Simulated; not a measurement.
# Hg2Nd2Cs2Se6, PBE: a self-consistent calculation at fixed positions

Program: an electronic-structure code (development build), plane waves with its own PAW datasets. The cell matches entry 4313799 of the Crystallography Open Database, at 1.046 times its volume per atom.

## Input

Lengths are in Å, energies in eV and positions fractional. Keys for the starting density, mixing and convergence are left out.

```yaml
crystal:
  lattice:
    - [4.385739, 0.0, 0.0]
    - [2.19287, -8.008223, 0.0]
    - [0.0, 0.0, -11.36798]
  atoms:
    - { symbol: Hg, position: [0.45548, 0.08904, 0.75] }
    - { symbol: Hg, position: [0.54452, 0.91096, 0.25] }
    - { symbol: Nd, position: [0.0, 0.0, 0.0] }
    - { symbol: Nd, position: [0.0, 0.0, 0.5] }
    - { symbol: Cs, position: [0.7432, 0.5136, 0.75] }
    - { symbol: Cs, position: [0.2568, 0.4864, 0.25] }
    - { symbol: Se, position: [0.37569, 0.24862, 0.95219] }
    - { symbol: Se, position: [0.62431, 0.75138, 0.45219] }
    - { symbol: Se, position: [0.62431, 0.75138, 0.04781] }
    - { symbol: Se, position: [0.37569, 0.24862, 0.54781] }
    - { symbol: Se, position: [0.06176, 0.87648, 0.75] }
    - { symbol: Se, position: [0.93824, 0.12352, 0.25] }
kpoints:
  mp_grid: { grid: [4, 3, 2], shift: [0.5, 0.5, 0.5] }
magnetization:
  spin_polarized: false
scf:
  occupations: { method: fermi_dirac }
  lower_state_search: "off"
hamiltonian:
  pseudopotentials: { kind: paw }
  xc: pbe
basis:
  ecutwfc: 420
```

## Result

- Free energy: -86456.4802 eV per cell, -7204.7067 eV per atom (its zero depends on the PAW datasets)
- Energy extrapolated to zero smearing: -86455.8049 eV per cell
- Valence electrons: 182
- k-points at the start of the run: 6
- Spin: not polarised

Electrons near each atom are the smooth valence density's integral over a sphere (radii in Å: Hg 1.40, Nd 1.40, Cs 1.40, Se 1.40). The spheres may overlap, only waves up to 11 Å⁻¹ are summed, and the values aren't ionic charges.

| Atom | Electrons |
|---|---|
| Hg 1 | 18.60 |
| Hg 2 | 18.60 |
| Nd 3 | 11.45 |
| Nd 4 | 11.45 |
| Cs 5 | 6.69 |
| Cs 6 | 6.69 |
| Se 7 | 15.01 |
| Se 8 | 15.01 |
| Se 9 | 15.01 |
| Se 10 | 15.01 |
| Se 11 | 15.03 |
| Se 12 | 15.03 |

Long-wave Fourier components of the smooth valence density, as its integral over the cell times exp(-iG·r), in electrons:

| h k l | d, Å | Re | Im |
|---|---|---|---|
| 0 1 0 | 8.008 | 63.0 | 0.00 |
| 0 1 1 | 6.547 | 14.7 | 0.00 |
| 0 1 -1 | 6.547 | -14.7 | 0.00 |
| 0 0 2 | 5.684 | -6.76 | 0.00 |
| 0 1 2 | 4.635 | -16.0 | 0.00 |
| 0 1 -2 | 4.635 | -16.0 | 0.00 |
| 1 0 0 | 4.230 | -25.0 | 0.00 |
| 1 1 0 | 4.230 | -25.0 | 0.00 |
| 0 2 0 | 4.004 | -10.8 | 0.00 |
| 1 0 1 | 3.965 | 19.3 | 0.00 |
| 1 0 -1 | 3.965 | -19.3 | 0.00 |
| 1 1 1 | 3.965 | -19.3 | 0.00 |
| 1 1 -1 | 3.965 | 19.3 | 0.00 |
| 0 2 1 | 3.777 | 3.09 | 0.00 |

This state isn't known to be the ground state.
